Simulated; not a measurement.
# F4Cr2, a composed functional: a self-consistent calculation at fixed positions

Program: an electronic-structure code (development build), plane waves with its own PAW datasets. The cell is a known structure type with other elements put in, at an estimated volume. It was generated, and needn't be a real material.

## Input

Lengths are in Å, energies in eV and positions fractional. Keys for the starting density, mixing and convergence are left out.

```yaml
crystal:
  lattice:
    - [4.44115, 0.0, 0.0]
    - [0.0, 4.44115, 0.0]
    - [0.0, 0.0, 2.934809]
  atoms:
    - { symbol: F, position: [0.3018, 0.3018, 0.0] }
    - { symbol: F, position: [0.1982, 0.8018, 0.5] }
    - { symbol: F, position: [0.6982, 0.6982, 0.0] }
    - { symbol: F, position: [0.8018, 0.1982, 0.5] }
    - { symbol: Cr, position: [0.0, 0.0, 0.0], spin: 3.0 }
    - { symbol: Cr, position: [0.5, 0.5, 0.5], spin: -3.0 }
kpoints:
  mp_grid: { grid: [4, 4, 6], shift: [0, 0, 0] }
magnetization:
  spin_polarized: true
scf:
  occupations: { method: fermi_dirac, width: 0.0143 }
hamiltonian:
  pseudopotentials: { kind: paw }
  xc: { exchange: pbesol, correlation: pbesol, exx: { coeff: 0.175 } }
basis:
  ecutwfc: 420
```

## Result

- Free energy: -9917.6456 eV per cell, -1652.9409 eV per atom (its zero depends on the PAW datasets)
- Energy extrapolated to zero smearing: -9917.6456 eV per cell
- Valence electrons: 56
- k-points at the start of the run: 28
- Spin: collinear
- Total spin moment of the cell: about 0.0 μB

Electrons near each atom are the smooth valence density's integral over a sphere (radii in Å: F 0.96, Cr 1.40). The spheres may overlap, only waves up to 11 Å⁻¹ are summed, and the values aren't ionic charges. The spin moments are the program's own, from other spheres that don't overlap.

| Atom | Electrons | Spin moment, μB |
|---|---|---|
| F 1 | 6.89 | -0.06 |
| F 2 | 6.89 | 0.06 |
| F 3 | 6.89 | -0.06 |
| F 4 | 6.89 | 0.06 |
| Cr 5 | 14.55 | 2.96 |
| Cr 6 | 14.55 | -2.96 |

Long-wave Fourier components of the smooth valence density, as the integral over the cell of the density times exp(-iG·r), in electrons:

| h k l | d, Å | Re | Im |
|---|---|---|---|
| 1 1 0 | 3.140 | 21.7 | 0.00 |
| 1 -1 0 | 3.140 | 21.7 | 0.00 |
| 0 1 1 | 2.449 | 10.2 | 0.00 |
| 0 1 -1 | 2.449 | 10.2 | 0.00 |
| 1 0 1 | 2.449 | 10.2 | 0.00 |
| 1 0 -1 | 2.449 | 10.2 | 0.00 |
| 0 2 0 | 2.221 | 0.97 | 0.00 |
| 2 0 0 | 2.221 | 0.97 | 0.00 |
| 1 1 1 | 2.144 | -15.4 | 0.00 |
| 1 1 -1 | 2.144 | -15.4 | 0.00 |
| 1 -1 1 | 2.144 | 15.4 | 0.00 |
| 1 -1 -1 | 2.144 | 15.4 | 0.00 |
| 1 2 0 | 1.986 | 9.32 | 0.00 |
| 1 -2 0 | 1.986 | -9.32 | 0.00 |

This state isn't known to be the ground state. A hybrid can settle in a wrong state on a partly filled d or f shell, so these values are doubtful.
